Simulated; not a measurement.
# Co2O2Cl2, a composed functional: a self-consistent calculation at fixed positions

Program: an electronic-structure code (development build), plane waves with its own PAW datasets. The cell is a known structure type with other elements put in, at an estimated volume. It was generated, and needn't be a real material.

## Input

Lengths are in Å, energies in eV and positions fractional. Keys for the starting density, mixing and convergence are left out.

```yaml
crystal:
  lattice:
    - [3.591321, 0.0, 0.0]
    - [0.0, 3.581401, 0.0]
    - [0.0, 0.0, 7.609236]
  atoms:
    - { symbol: Co, position: [0.0, 0.5, 0.07], spin: 3.0 }
    - { symbol: Co, position: [0.5, 0.0, 0.93], spin: 3.0 }
    - { symbol: O, position: [0.0, 0.0, 0.94] }
    - { symbol: O, position: [0.5, 0.5, 0.06] }
    - { symbol: Cl, position: [0.0, 0.0, 0.3] }
    - { symbol: Cl, position: [0.5, 0.5, 0.7] }
kpoints:
  mp_grid: { grid: [5, 5, 3], shift: [0, 0, 0] }
magnetization:
  spin_polarized: true
scf:
  occupations: { method: methfessel_paxton, width: 0.1557 }
hamiltonian:
  pseudopotentials: { kind: paw }
  xc:
    exchange: pbe
    correlation: pbe
    exx: { coeff: 0.242, omega: 0.242 }
basis:
  ecutwfc: 420
```

## Result

- Free energy: -13542.3504 eV per cell, -2257.0584 eV per atom (its zero depends on the PAW datasets)
- Energy extrapolated to zero smearing: -13542.3505 eV per cell
- Valence electrons: 60
- k-points at the start of the run: 18
- Spin: collinear
- Total spin moment of the cell: about 8.0 μB

Electrons near each atom are the smooth valence density's integral over a sphere (radii in Å: Co 1.39, O 0.95, Cl 1.28). The spheres may overlap, only waves up to 11 Å⁻¹ are summed, and the values aren't ionic charges. The spin moments are the program's own, from other spheres that don't overlap.

| Atom | Electrons | Spin moment, μB |
|---|---|---|
| Co 1 | 17.21 | 2.88 |
| Co 2 | 17.21 | 2.88 |
| O 3 | 5.86 | 0.49 |
| O 4 | 5.86 | 0.49 |
| Cl 5 | 6.17 | 0.32 |
| Cl 6 | 6.17 | 0.32 |

Long-wave Fourier components of the smooth valence density, as its integral over the cell times exp(-iG·r), in electrons:

| h k l | d, Å | Re | Im |
|---|---|---|---|
| 0 0 1 | 7.609 | 35.4 | 0.00 |
| 0 0 2 | 3.805 | 17.1 | 0.00 |
| 1 0 1 | 3.248 | 0.00 | -14.8 |
| 1 0 -1 | 3.248 | 0.00 | 14.8 |
| 0 1 1 | 3.240 | 0.00 | 6.88 |
| 0 1 -1 | 3.240 | 0.00 | -6.88 |
| 1 0 2 | 2.612 | 0.00 | -8.98 |
| 1 0 -2 | 2.612 | 0.00 | 8.98 |
| 0 1 2 | 2.608 | 0.00 | 26.3 |
| 0 1 -2 | 2.608 | 0.00 | -26.3 |
| 0 0 3 | 2.536 | 13.1 | 0.00 |
| 1 1 0 | 2.536 | -9.32 | 0.00 |
| 1 -1 0 | 2.536 | -9.32 | 0.00 |
| 1 1 1 | 2.406 | -14.1 | 0.00 |

This state isn't known to be the ground state.
